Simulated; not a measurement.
# S2CrK, r2SCAN0: a self-consistent calculation at fixed positions

Program: an electronic-structure code (development build), plane waves with its own PAW datasets. The cell is a known structure type with other elements put in, then strained and with its atoms displaced. It was generated, and needn't be a real material.

## Input

Lengths are in Å, energies in eV and positions fractional. Keys for the starting density, mixing and convergence are left out.

```yaml
crystal:
  lattice:
    - [-0.012439, 3.695712, 0.018938]
    - [3.236036, -1.85863, -0.018405]
    - [-1.061215, 1.814612, -7.252431]
  atoms:
    - { symbol: S, position: [0.771294, 0.741112, 0.151965] }
    - { symbol: S, position: [0.212992, 0.234551, 0.83812] }
    - { symbol: Cr, position: [0.507482, 0.106075, 0.010124], spin: 3.0 }
    - { symbol: K, position: [0.001949, 0.482536, 0.473881] }
kpoints:
  mp_grid: { grid: [3, 3, 2], shift: [0, 0, 0] }
magnetization:
  spin_polarized: true
scf:
  occupations: { method: methfessel_paxton, width: 0.2513 }
hamiltonian:
  pseudopotentials: { kind: paw }
  xc: r2scan0
basis:
  ecutwfc: 500
```

## Result

The hybrid ran on the mesh above. Its free energy and density were then corrected to a 6×6×3 mesh, by adding the change that an r2SCAN run showed between the two meshes.

- Free energy: -6738.8194 eV per cell, -1684.7049 eV per atom (its zero depends on the PAW datasets)
- Valence electrons: 35
- k-points at the start of the run: 10
- Spin: collinear
- Total spin moment of the cell: about 3.0 μB

Electrons near each atom are the smooth valence density's integral over a sphere (radii in Å: S 1.32, Cr 1.40, K 1.40). The spheres may overlap, only waves up to 11 Å⁻¹ are summed, and the values aren't ionic charges. The spin moments are the program's own, from other spheres that don't overlap.

| Atom | Electrons | Spin moment, μB |
|---|---|---|
| S 1 | 5.57 | -0.07 |
| S 2 | 5.50 | -0.07 |
| Cr 3 | 13.53 | 2.66 |
| K 4 | 7.84 | 0.00 |

Long-wave Fourier components of the smooth valence density, as the integral over the cell of the density times exp(-iG·r), in electrons:

| h k l | d, Å | Re | Im |
|---|---|---|---|
| 0 0 1 | 7.264 | 10.9 | -1.88 |
| 0 0 2 | 3.632 | 12.8 | 0.41 |
| 0 1 0 | 3.197 | 2.37 | -6.51 |
| 1 -1 1 | 3.177 | -0.43 | -4.87 |
| 1 0 0 | 3.167 | -3.27 | 0.46 |
| 1 -1 0 | 3.095 | -7.24 | -5.09 |
| 0 1 -1 | 3.092 | 8.31 | -5.92 |
| 1 0 1 | 3.064 | -9.32 | 0.67 |
| 0 1 1 | 2.785 | 15.0 | -4.26 |
| 1 0 -1 | 2.765 | -16.8 | 0.60 |
| 1 -1 2 | 2.756 | -14.8 | -5.17 |
| 1 -1 -1 | 2.603 | 0.35 | -6.78 |
| 0 1 -2 | 2.588 | -0.68 | -3.55 |
| 1 0 2 | 2.571 | -0.93 | 3.15 |

This state isn't known to be the ground state. The atoms' spin moments are those before the correction to the finer mesh. A hybrid can settle in a wrong state on a partly filled d or f shell, so these values are doubtful.
